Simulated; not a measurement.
# Nd2Ni4, r2SCAN: a self-consistent calculation at fixed positions

Program: an electronic-structure code (development build), plane waves with its own PAW datasets. The cell matches entry 1538711 of the Crystallography Open Database, at 0.980 times its volume per atom.

## Input

Lengths are in Å, energies in eV and positions fractional. Keys for the starting density, mixing and convergence are left out.

```yaml
crystal:
  lattice:
    - [0.0, 3.61052835, 3.61052835]
    - [3.61052835, 0.0, 3.61052835]
    - [3.61052835, 3.61052835, 0.0]
  atoms:
    - { symbol: Nd, position: [0.0, 0.0, 0.0] }
    - { symbol: Nd, position: [0.25, 0.25, 0.25] }
    - { symbol: Ni, position: [0.625, 0.625, 0.625] }
    - { symbol: Ni, position: [0.125, 0.625, 0.625] }
    - { symbol: Ni, position: [0.625, 0.625, 0.125] }
    - { symbol: Ni, position: [0.625, 0.125, 0.625] }
kpoints:
  mp_grid: { grid: [4, 4, 4], shift: [0.0, 0.0, 0.0] }
magnetization:
  spin_polarized: false
scf:
  occupations: { method: fermi_dirac }
  lower_state_search: standard
hamiltonian:
  pseudopotentials: { kind: paw }
  xc: r2scan
basis:
  ecutwfc: 500
```

## Result

- Free energy: -38068.1927 eV per cell, -6344.6988 eV per atom (its zero depends on the PAW datasets)
- Energy extrapolated to zero smearing: -38067.8322 eV per cell
- Valence electrons: 100
- k-points at the start of the run: 36 (the crystal's symmetry wasn't imposed)
- Spin: not polarised

Electrons near each atom are the smooth valence density's integral over a sphere (radii in Å: Nd 1.40, Ni 1.38). The spheres may overlap, only waves up to 11 Å⁻¹ are summed, and the values aren't ionic charges.

| Atom | Electrons |
|---|---|
| Nd 1 | 11.71 |
| Nd 2 | 11.71 |
| Ni 3 | 17.75 |
| Ni 4 | 17.75 |
| Ni 5 | 17.75 |
| Ni 6 | 17.75 |

Long-wave Fourier components of the smooth valence density, as its integral over the cell times exp(-iG·r), in electrons:

| h k l | d, Å | Re | Im |
|---|---|---|---|
| 0 0 1 | 4.169 | -12.8 | 12.8 |
| 0 1 0 | 4.169 | -12.8 | 12.8 |
| 1 0 0 | 4.169 | -12.8 | 12.8 |
| 1 1 1 | 4.169 | -12.8 | -12.8 |
| 0 1 -1 | 2.553 | 10.2 | 0.00 |
| 1 0 -1 | 2.553 | 10.2 | 0.00 |
| 1 1 2 | 2.553 | 10.2 | 0.00 |
| 1 2 1 | 2.553 | 10.2 | 0.00 |
| 1 -1 0 | 2.553 | 10.2 | 0.00 |
| 2 1 1 | 2.553 | 10.2 | 0.00 |
| 0 1 2 | 2.177 | 19.7 | 19.7 |
| 0 2 1 | 2.177 | 19.7 | 19.7 |
| 1 0 2 | 2.177 | 19.7 | 19.7 |
| 1 1 -1 | 2.177 | 19.7 | -19.7 |

This state isn't known to be the ground state.
